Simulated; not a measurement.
# Co2V4O12, PBE +U: a self-consistent calculation at fixed positions

Program: an electronic-structure code (development build), plane waves with its own PAW datasets. The cell matches entry 2002322 of the Crystallography Open Database, at 1.003 times its volume per atom.

## Input

Lengths are in Å, energies in eV and positions fractional. Keys for the starting density, mixing and convergence are left out.

```yaml
crystal:
  lattice:
    - [4.63314716, 1.75595076, 0.0]
    - [4.63314716, -1.75595076, 0.0]
    - [4.87305368, 0.0, -12.33936833]
  atoms:
    - { symbol: Co, position: [0.0, 0.0, 0.0] }
    - { symbol: Co, position: [0.0, 0.0, 0.5] }
    - { symbol: V, position: [0.8148, 0.7978, 0.3277] }
    - { symbol: V, position: [0.8148, 0.7978, 0.8277] }
    - { symbol: V, position: [0.2022, 0.1852, 0.1723] }
    - { symbol: V, position: [0.2022, 0.1852, 0.6723] }
    - { symbol: O, position: [0.673, 0.635, 0.445] }
    - { symbol: O, position: [0.673, 0.635, 0.945] }
    - { symbol: O, position: [0.365, 0.327, 0.055] }
    - { symbol: O, position: [0.365, 0.327, 0.555] }
    - { symbol: O, position: [0.978, 0.952, 0.3615] }
    - { symbol: O, position: [0.978, 0.952, 0.8615] }
    - { symbol: O, position: [0.048, 0.022, 0.1385] }
    - { symbol: O, position: [0.048, 0.022, 0.6385] }
    - { symbol: O, position: [0.708, 0.676, 0.218] }
    - { symbol: O, position: [0.708, 0.676, 0.718] }
    - { symbol: O, position: [0.324, 0.292, 0.282] }
    - { symbol: O, position: [0.324, 0.292, 0.782] }
kpoints:
  mp_grid: { grid: [6, 6, 2], shift: [0.5, 0.5, 0.0] }
magnetization:
  spin_polarized: true
scf:
  occupations: { method: fermi_dirac }
hamiltonian:
  pseudopotentials: { kind: paw }
  xc: pbe
  hubbard:
    projectors: atomic
    sites:
      - { species: Co, l: d, u_eff: 6.88 }
      - { species: V, l: d, u_eff: 6.56 }
basis:
  ecutwfc: 420
```

## Result

- Free energy: -28681.5386 eV per cell, -1593.4188 eV per atom (its zero depends on the PAW datasets)
- Energy extrapolated to zero smearing: -28681.5386 eV per cell
- Valence electrons: 158
- k-points at the start of the run: 36 (the crystal's symmetry wasn't imposed)
- Spin: collinear
- Total spin moment of the cell: about 6.0 μB

Electrons near each atom are the smooth valence density's integral over a sphere (radii in Å: Co 1.39, V 1.40, O 0.95). The spheres may overlap, only waves up to 11 Å⁻¹ are summed, and the values aren't ionic charges. The spin moments are the program's own, from other spheres that don't overlap.

| Atom | Electrons | Spin moment, μB |
|---|---|---|
| Co 1 | 16.27 | 2.58 |
| Co 2 | 16.27 | 2.58 |
| V 3 | 14.31 | 0.12 |
| V 4 | 14.31 | 0.12 |
| V 5 | 14.31 | 0.12 |
| V 6 | 14.31 | 0.12 |
| O 7 | 5.72 | -0.03 |
| O 8 | 5.72 | -0.03 |
| O 9 | 5.72 | -0.03 |
| O 10 | 5.72 | -0.03 |
| O 11 | 5.73 | -0.03 |
| O 12 | 5.73 | -0.03 |
| O 13 | 5.73 | -0.03 |
| O 14 | 5.73 | -0.03 |
| O 15 | 5.79 | -0.03 |
| O 16 | 5.79 | -0.03 |
| O 17 | 5.79 | -0.03 |
| O 18 | 5.79 | -0.03 |

Long-wave Fourier components of the smooth valence density, as its integral over the cell times exp(-iG·r), in electrons:

| h k l | d, Å | Re | Im |
|---|---|---|---|
| 0 0 2 | 6.170 | -1.57 | 0.00 |
| 1 1 2 | 4.365 | 27.5 | 0.00 |
| 1 1 0 | 4.309 | -5.89 | 0.00 |
| 0 1 0 | 3.252 | 38.4 | 0.16 |
| 1 0 0 | 3.252 | 38.4 | -0.16 |
| 1 1 4 | 3.106 | 56.4 | 0.00 |
| 0 0 4 | 3.085 | 11.3 | 0.00 |
| 0 1 2 | 3.057 | -18.6 | -3.08 |
| 1 0 2 | 3.057 | -18.6 | 3.08 |
| 1 1 -2 | 3.046 | 62.7 | 0.00 |
| 0 1 -2 | 2.725 | 43.1 | 1.17 |
| 1 0 -2 | 2.725 | 43.1 | -1.17 |
| 0 1 4 | 2.411 | 2.01 | -3.04 |
| 1 0 4 | 2.411 | 2.01 | 3.04 |

This state isn't known to be the ground state.
